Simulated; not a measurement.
# Pb2Bi2Cl2B4, r2SCAN: a self-consistent calculation at fixed positions

Program: an electronic-structure code (development build), plane waves with its own PAW datasets. The cell is a known structure type with other elements put in, at an estimated volume. It was generated, and needn't be a real material.

## Input

Lengths are in Å, energies in eV and positions fractional. Keys for the starting density, mixing and convergence are left out.

```yaml
crystal:
  lattice:
    - [-5.568568, 0.0, 0.0]
    - [0.0, -5.517108, 0.0]
    - [2.784284, 0.0, 6.147988]
  atoms:
    - { symbol: Pb, position: [0.385, 0.75, 0.77] }
    - { symbol: Pb, position: [0.615, 0.25, 0.23] }
    - { symbol: Bi, position: [0.09, 0.75, 0.18] }
    - { symbol: Bi, position: [0.91, 0.25, 0.82] }
    - { symbol: Cl, position: [0.75, 0.75, 0.5] }
    - { symbol: Cl, position: [0.25, 0.25, 0.5] }
    - { symbol: B, position: [0.75, 0.0, 0.0] }
    - { symbol: B, position: [0.25, 0.5, 0.0] }
    - { symbol: B, position: [0.25, 0.0, 0.0] }
    - { symbol: B, position: [0.75, 0.5, 0.0] }
kpoints:
  mp_grid: { grid: [4, 3, 3], shift: [0.5, 0.5, 0.5] }
magnetization:
  spin_polarized: false
scf:
  occupations: { method: gaussian, width: 0.0203 }
  lower_state_search: "off"
hamiltonian:
  pseudopotentials: { kind: paw }
  xc: r2scan
basis:
  ecutwfc: 500
```

## Result

- Free energy: -51446.9271 eV per cell, -5144.6927 eV per atom (its zero depends on the PAW datasets)
- Energy extrapolated to zero smearing: -51446.9259 eV per cell
- Valence electrons: 84
- k-points at the start of the run: 12
- Spin: not polarised

Electrons near each atom are the smooth valence density's integral over a sphere (radii in Å: Pb 1.40, Bi 1.40, Cl 1.28, B 1.15). The spheres may overlap, only waves up to 11 Å⁻¹ are summed, and the values aren't ionic charges.

| Atom | Electrons |
|---|---|
| Pb 1 | 12.11 |
| Pb 2 | 12.11 |
| Bi 3 | 13.17 |
| Bi 4 | 13.17 |
| Cl 5 | 6.20 |
| Cl 6 | 6.20 |
| B 7 | 2.71 |
| B 8 | 2.71 |
| B 9 | 2.71 |
| B 10 | 2.71 |

Long-wave Fourier components of the smooth valence density, as its integral over the cell times exp(-iG·r), in electrons:

| h k l | d, Å | Re | Im |
|---|---|---|---|
| 0 0 1 | 6.148 | 11.4 | 0.00 |
| 1 0 0 | 5.073 | 3.26 | 0.00 |
| 1 0 -1 | 5.073 | 3.26 | 0.00 |
| 0 1 1 | 4.106 | -0.54 | 0.00 |
| 0 1 -1 | 4.106 | 0.54 | 0.00 |
| 1 1 0 | 3.734 | 13.1 | 0.00 |
| 1 1 -1 | 3.734 | -13.1 | 0.00 |
| 1 -1 0 | 3.734 | -13.1 | 0.00 |
| 1 -1 -1 | 3.734 | 13.1 | 0.00 |
| 1 0 1 | 3.301 | 6.99 | 0.00 |
| 1 0 -2 | 3.301 | 6.99 | 0.00 |
| 0 0 2 | 3.074 | -12.3 | 0.00 |
| 1 1 1 | 2.833 | 32.8 | 0.00 |
| 1 1 -2 | 2.833 | -32.8 | 0.00 |

This state isn't known to be the ground state.
